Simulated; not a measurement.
# Dy2Cs2Se6Zn2, a composed functional: a self-consistent calculation at fixed positions

Program: an electronic-structure code (development build), plane waves with its own PAW datasets. The cell is a slab in vacuum. It was generated, and needn't be a real material.

## Input

Lengths are in Å, energies in eV and positions fractional. Keys for the starting density, mixing and convergence are left out.

```yaml
crystal:
  lattice:
    - [3.935696, 0.0, 0.0]
    - [1.717635, 7.437888, 0.0]
    - [0.0, 0.0, 25.77304932]
  atoms:
    - { symbol: Dy, position: [0.957572, 0.055628, 0.56378908] }
    - { symbol: Dy, position: [0.981465, 0.007789, 0.35633407] }
    - { symbol: Cs, position: [0.730474, 0.550141, 0.46030488] }
    - { symbol: Cs, position: [0.18887, 0.540413, 0.66460135] }
    - { symbol: Se, position: [0.360558, 0.291504, 0.54109654] }
    - { symbol: Se, position: [0.591679, 0.757269, 0.32980188] }
    - { symbol: Se, position: [0.588208, 0.821613, 0.58458176] }
    - { symbol: Se, position: [0.352558, 0.250156, 0.37935274] }
    - { symbol: Se, position: [0.037702, 0.921268, 0.46240441] }
    - { symbol: Se, position: [0.882623, 0.192139, 0.66924561] }
    - { symbol: Zn, position: [0.465405, 0.101226, 0.46092091] }
    - { symbol: Zn, position: [0.469633, 0.984847, 0.67019813] }
kpoints:
  mp_grid: { grid: [5, 3, 1], shift: [0.0, 0.0, 0.0] }
magnetization:
  spin_polarized: false
scf:
  occupations: { method: fermi_dirac }
  lower_state_search: "off"
hamiltonian:
  pseudopotentials: { kind: paw }
  xc: { exchange: pbe, correlation: pbe }
efield:
  axis: 3
  dipole_correction: true
  amplitude: -0.21
basis:
  ecutwfc: 420
```

## Result

- Free energy: -72009.9652 eV per cell, -6000.8304 eV per atom (its zero depends on the PAW datasets)
- Energy extrapolated to zero smearing: -72009.1918 eV per cell
- Valence electrons: 178
- k-points at the start of the run: 8
- Spin: not polarised

Electrons near each atom are the smooth valence density's integral over a sphere (radii in Å: Dy 1.40, Cs 1.40, Se 1.40, Zn 1.40). The spheres may overlap, only waves up to 11 Å⁻¹ are summed, and the values aren't ionic charges.

| Atom | Electrons |
|---|---|
| Dy 1 | 18.08 |
| Dy 2 | 17.93 |
| Cs 3 | 6.72 |
| Cs 4 | 6.72 |
| Se 5 | 15.16 |
| Se 6 | 14.90 |
| Se 7 | 15.16 |
| Se 8 | 15.13 |
| Se 9 | 15.25 |
| Se 10 | 15.08 |
| Zn 11 | 11.54 |
| Zn 12 | 11.16 |

Long-wave Fourier components of the smooth valence density, as its integral over the cell times exp(-iG·r), in electrons:

| h k l | d, Å | Re | Im |
|---|---|---|---|
| 0 0 1 | 25.773 | -132 | 2.58 |
| 0 0 2 | 12.886 | 35.7 | -1.60 |
| 0 0 3 | 8.591 | 33.3 | 0.92 |
| 0 1 0 | 7.438 | 63.0 | -16.5 |
| 0 1 1 | 7.146 | -36.0 | 14.1 |
| 0 1 -1 | 7.146 | -59.9 | 15.7 |
| 0 0 4 | 6.443 | -33.8 | -6.92 |
| 0 1 2 | 6.442 | 7.84 | -9.28 |
| 0 1 -2 | 6.442 | 22.0 | -11.5 |
| 0 1 3 | 5.623 | 1.89 | 4.33 |
| 0 1 -3 | 5.623 | 20.3 | 3.59 |
| 0 0 5 | 5.155 | -5.61 | 17.5 |
| 0 1 4 | 4.870 | -0.13 | -2.90 |
| 0 1 -4 | 4.870 | -29.9 | 5.32 |

This state isn't known to be the ground state.
